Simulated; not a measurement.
# YO6KBaNb, PBE: a self-consistent calculation at fixed positions

Program: an electronic-structure code (development build), plane waves with its own PAW datasets. The cell is a crystal's, with a point defect. It was generated, and needn't be a real material.

## Input

Lengths are in Å, energies in eV and positions fractional. Keys for the starting density, mixing and convergence are left out.

```yaml
crystal:
  lattice:
    - [0.063626, 4.377317, 4.26631]
    - [4.281445, 0.070464, 4.259472]
    - [4.273269, 4.362302, 0.078641]
  atoms:
    - { symbol: "Y", position: [0.987789, 0.023641, 0.002664] }
    - { symbol: O, position: [0.716607, 0.274344, 0.268062] }
    - { symbol: O, position: [0.266668, 0.723552, 0.263158] }
    - { symbol: O, position: [0.261968, 0.702801, 0.76732] }
    - { symbol: O, position: [0.712554, 0.272342, 0.753905] }
    - { symbol: O, position: [0.261994, 0.264925, 0.736564] }
    - { symbol: O, position: [0.728461, 0.756738, 0.281959] }
    - { symbol: K, position: [0.249131, 0.268391, 0.248622] }
    - { symbol: Ba, position: [0.742201, 0.744307, 0.750369] }
    - { symbol: Nb, position: [0.498503, 0.502293, 0.497268] }
kpoints:
  mp_grid: { grid: [4, 4, 4], shift: [0.5, 0.5, 0.0] }
magnetization:
  spin_polarized: false
scf:
  occupations: { method: fermi_dirac }
  lower_state_search: "off"
hamiltonian:
  pseudopotentials: { kind: paw }
  xc: pbe
basis:
  ecutwfc: 420
```

## Result

- Free energy: -19304.6002 eV per cell, -1930.4600 eV per atom (its zero depends on the PAW datasets)
- Energy extrapolated to zero smearing: -19304.5030 eV per cell
- Valence electrons: 79
- k-points at the start of the run: 32
- Spin: not polarised

Electrons near each atom are the smooth valence density's integral over a sphere (radii in Å: Y 1.40, O 0.95, K 1.40, Ba 1.40, Nb 1.40). The spheres may overlap, only waves up to 11 Å⁻¹ are summed, and the values aren't ionic charges.

| Atom | Electrons |
|---|---|
| Y 1 | 9.10 |
| O 2 | 5.72 |
| O 3 | 5.64 |
| O 4 | 5.62 |
| O 5 | 5.64 |
| O 6 | 5.68 |
| O 7 | 5.64 |
| K 8 | 7.86 |
| Ba 9 | 7.34 |
| Nb 10 | 11.89 |

Long-wave Fourier components of the smooth valence density, as its integral over the cell times exp(-iG·r), in electrons:

| h k l | d, Å | Re | Im |
|---|---|---|---|
| 1 1 1 | 5.009 | -1.84 | -0.29 |
| 1 0 0 | 4.910 | -6.64 | -0.39 |
| 0 1 0 | 4.901 | -7.28 | -1.79 |
| 0 0 1 | 4.887 | -3.56 | -0.84 |
| 1 0 1 | 4.334 | 14.8 | -0.57 |
| 0 1 1 | 4.245 | 14.6 | -2.01 |
| 1 1 0 | 4.223 | 14.5 | 2.40 |
| 2 1 1 | 3.055 | 11.8 | 0.74 |
| 1 1 2 | 3.052 | 11.4 | -0.93 |
| 1 2 1 | 3.019 | 11.7 | -0.98 |
| 1 -1 0 | 3.013 | 12.2 | 2.48 |
| 0 1 -1 | 2.995 | 11.1 | -0.30 |
| 1 0 -1 | 2.969 | 11.5 | -0.71 |
| 2 1 2 | 2.630 | 1.00 | -2.21 |

This state isn't known to be the ground state.
